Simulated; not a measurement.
# HfC2N2, PBE: a self-consistent calculation at fixed positions

Program: an electronic-structure code (development build), plane waves with its own PAW datasets. The system is an isolated atom, molecule or cluster in a periodic box.

## Input

Lengths are in Å, energies in eV and positions fractional. Keys for the starting density, mixing and convergence are left out.

```yaml
crystal:
  lattice:
    - [15.074372, 0.0, 0.0]
    - [0.0, 15.074372, 0.0]
    - [0.0, 0.0, 15.074372]
  atoms:
    - { symbol: Hf, position: [0.5, 0.5, 0.5] }
    - { symbol: C, position: [0.634036337, 0.5, 0.592985098] }
    - { symbol: "N", position: [0.697263371, 0.5, 0.636847621] }
    - { symbol: C, position: [0.365963663, 0.5, 0.592985098] }
    - { symbol: "N", position: [0.302736629, 0.5, 0.636847621] }
kpoints:
  mp_grid: { grid: [1, 1, 1], shift: [0.0, 0.0, 0.0] }
magnetization:
  spin_polarized: false
scf:
  occupations: { method: gaussian, width: 0.0564 }
  lower_state_search: "off"
hamiltonian:
  pseudopotentials: { kind: paw }
  xc: pbe
basis:
  ecutwfc: 420
```

## Result

- Free energy: -16984.0783 eV per cell, -3396.8157 eV per atom (its zero depends on the PAW datasets)
- Energy extrapolated to zero smearing: -16984.0783 eV per cell
- Valence electrons: 44
- k-points at the start of the run: 1
- Spin: not polarised

Electrons near each atom are the smooth valence density's integral over a sphere (radii in Å: Hf 1.40, C 1.06, N 1.02). The spheres may overlap, only waves up to 11 Å⁻¹ are summed, and the values aren't ionic charges.

| Atom | Electrons |
|---|---|
| Hf 1 | 23.47 |
| C 2 | 4.57 |
| N 3 | 5.20 |
| C 4 | 4.57 |
| N 5 | 5.20 |

Long-wave Fourier components of the smooth valence density, as its integral over the cell times exp(-iG·r), in electrons:

| h k l | d, Å | Re | Im |
|---|---|---|---|
| 0 0 1 | 15.074 | -38.2 | 12.2 |
| 0 1 0 | 15.074 | -43.1 | 0.00 |
| 1 0 0 | 15.074 | -33.5 | 0.00 |
| 0 1 1 | 10.659 | 37.4 | -11.9 |
| 0 1 -1 | 10.659 | 37.4 | 11.9 |
| 1 0 1 | 10.659 | 30.9 | -5.27 |
| 1 0 -1 | 10.659 | 30.9 | 5.27 |
| 1 1 0 | 10.659 | 32.8 | 0.00 |
| 1 -1 0 | 10.659 | 32.8 | 0.00 |
| 1 1 1 | 8.703 | -30.3 | 5.17 |
| 1 1 -1 | 8.703 | -30.3 | -5.17 |
| 1 -1 1 | 8.703 | -30.3 | 5.17 |
| 1 -1 -1 | 8.703 | -30.3 | -5.17 |
| 0 0 2 | 7.537 | 25.0 | -16.4 |

This state isn't known to be the ground state.
